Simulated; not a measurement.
# GaGd, PBE0: a self-consistent calculation at fixed positions

Program: an electronic-structure code (development build), plane waves with its own PAW datasets. The cell is a known structure type with other elements put in, at an estimated volume. It was generated, and needn't be a real material.

## Input

Lengths are in Å, energies in eV and positions fractional. Keys for the starting density, mixing and convergence are left out.

```yaml
crystal:
  lattice:
    - [3.663535, 0.0, 0.0]
    - [0.0, 3.663535, 0.0]
    - [0.0, 0.0, 3.663535]
  atoms:
    - { symbol: Ga, position: [0.5, 0.5, 0.5] }
    - { symbol: Gd, position: [0.0, 0.0, 0.0] }
kpoints:
  mp_grid: { grid: [3, 3, 3], shift: [0, 0, 0] }
magnetization:
  spin_polarized: false
scf:
  occupations: { method: methfessel_paxton, width: 0.0358 }
hamiltonian:
  pseudopotentials: { kind: paw }
  xc: pbe0
basis:
  ecutwfc: 420
```

## Result

The hybrid ran on the mesh above. Its free energy and density were then corrected to a 5×5×5 mesh, by adding the change that a PBE run showed between the two meshes.

- Free energy: -13108.3608 eV per cell, -6554.1804 eV per atom (its zero depends on the PAW datasets)
- Valence electrons: 31
- Spin: not polarised

Electrons near each atom are the smooth valence density's integral over a sphere (radii in Å: Ga 1.40, Gd 1.40). The spheres may overlap, only waves up to 11 Å⁻¹ are summed, and the values aren't ionic charges.

| Atom | Electrons |
|---|---|
| Ga 1 | 11.96 |
| Gd 2 | 15.88 |

Long-wave Fourier components of the smooth valence density, as the integral over the cell of the density times exp(-iG·r), in electrons:

| h k l | d, Å | Re | Im |
|---|---|---|---|
| 0 0 1 | 3.663 | 2.20 | 0.00 |
| 0 1 0 | 3.663 | 2.20 | 0.00 |
| 1 0 0 | 3.663 | 2.20 | 0.00 |
| 0 1 1 | 2.591 | 17.5 | 0.00 |
| 0 1 -1 | 2.591 | 17.6 | 0.00 |
| 1 0 1 | 2.591 | 17.6 | 0.00 |
| 1 0 -1 | 2.591 | 17.5 | 0.00 |
| 1 1 0 | 2.591 | 17.6 | 0.00 |
| 1 -1 0 | 2.591 | 17.5 | 0.00 |
| 1 1 1 | 2.115 | 0.19 | 0.00 |
| 1 1 -1 | 2.115 | 0.19 | 0.00 |
| 1 -1 1 | 2.115 | 0.19 | 0.00 |
| 1 -1 -1 | 2.115 | 0.23 | 0.00 |
| 0 0 2 | 1.832 | 12.2 | 0.00 |

A later search on this cell and these settings reached a lower state, so the state above isn't the ground state. Spin polarisation was switched off, and a magnetic state may lie much lower.
